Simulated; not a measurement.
# Pd2Te2, PBE with spin-orbit coupling: a self-consistent calculation at fixed positions

Program: an electronic-structure code (development build), plane waves with its own PAW datasets. The cell is a known structure type with other elements put in, at an estimated volume. It was generated, and needn't be a real material.

## Input

Lengths are in Å, energies in eV and positions fractional. Keys for the starting density, mixing and convergence are left out.

```yaml
crystal:
  lattice:
    - [4.21402034, 0.0, 0.0]
    - [-2.10701017, 3.64945204, 0.0]
    - [0.0, 0.0, 6.82274911]
  atoms:
    - { symbol: Pd, position: [0.0, 0.0, 0.0], spin: 1, spin_axis: [0.0, 0.0, 1.0] }
    - { symbol: Pd, position: [0.0, 0.0, 0.5], spin: 1, spin_axis: [0.0, 0.0, 1.0] }
    - { symbol: Te, position: [0.3333, 0.6667, 0.25] }
    - { symbol: Te, position: [0.6666, 0.3333, 0.75] }
kpoints:
  mp_grid: { grid: [5, 5, 3], shift: [0.0, 0.0, 0.5] }
magnetization:
  noncollinear: true
  spin_orbit: true
scf:
  occupations: { method: fermi_dirac }
hamiltonian:
  pseudopotentials: { kind: paw_fr }
  xc: pbe
basis:
  ecutwfc: 420
```

## Result

- Free energy: -27915.6903 eV per cell, -6978.9226 eV per atom (its zero depends on the PAW datasets)
- Energy extrapolated to zero smearing: -27915.6254 eV per cell
- Valence electrons: 68
- k-points at the start of the run: 30
- Spin: spinor wavefunctions, with every site's spin moment under 0.01 μB

Electrons near each atom are the smooth valence density's integral over a sphere (radii in Å: Pd 1.40, Te 1.40). The spheres may overlap, only waves up to 11 Å⁻¹ are summed, and the values aren't ionic charges.

| Atom | Electrons |
|---|---|
| Pd 1 | 17.03 |
| Pd 2 | 17.03 |
| Te 3 | 13.94 |
| Te 4 | 13.94 |

Long-wave Fourier components of the smooth valence density, as its integral over the cell times exp(-iG·r), in electrons:

| h k l | d, Å | Re | Im |
|---|---|---|---|
| 0 1 0 | 3.650 | 15.7 | 0.00 |
| 1 0 0 | 3.649 | 15.7 | 0.00 |
| 1 -1 0 | 3.649 | 15.7 | 0.00 |
| 0 0 2 | 3.411 | 4.85 | 0.00 |
| 0 1 1 | 3.218 | 17.1 | 0.00 |
| 0 1 -1 | 3.218 | -17.1 | 0.00 |
| 1 0 1 | 3.218 | -17.1 | -0.01 |
| 1 0 -1 | 3.218 | 17.1 | 0.01 |
| 1 -1 1 | 3.218 | 17.1 | 0.01 |
| 1 -1 -1 | 3.218 | -17.1 | -0.01 |
| 0 1 2 | 2.492 | 27.4 | 0.00 |
| 0 1 -2 | 2.492 | 27.4 | 0.00 |
| 1 0 2 | 2.492 | 27.4 | 0.00 |
| 1 0 -2 | 2.492 | 27.4 | 0.00 |

This state isn't known to be the ground state.
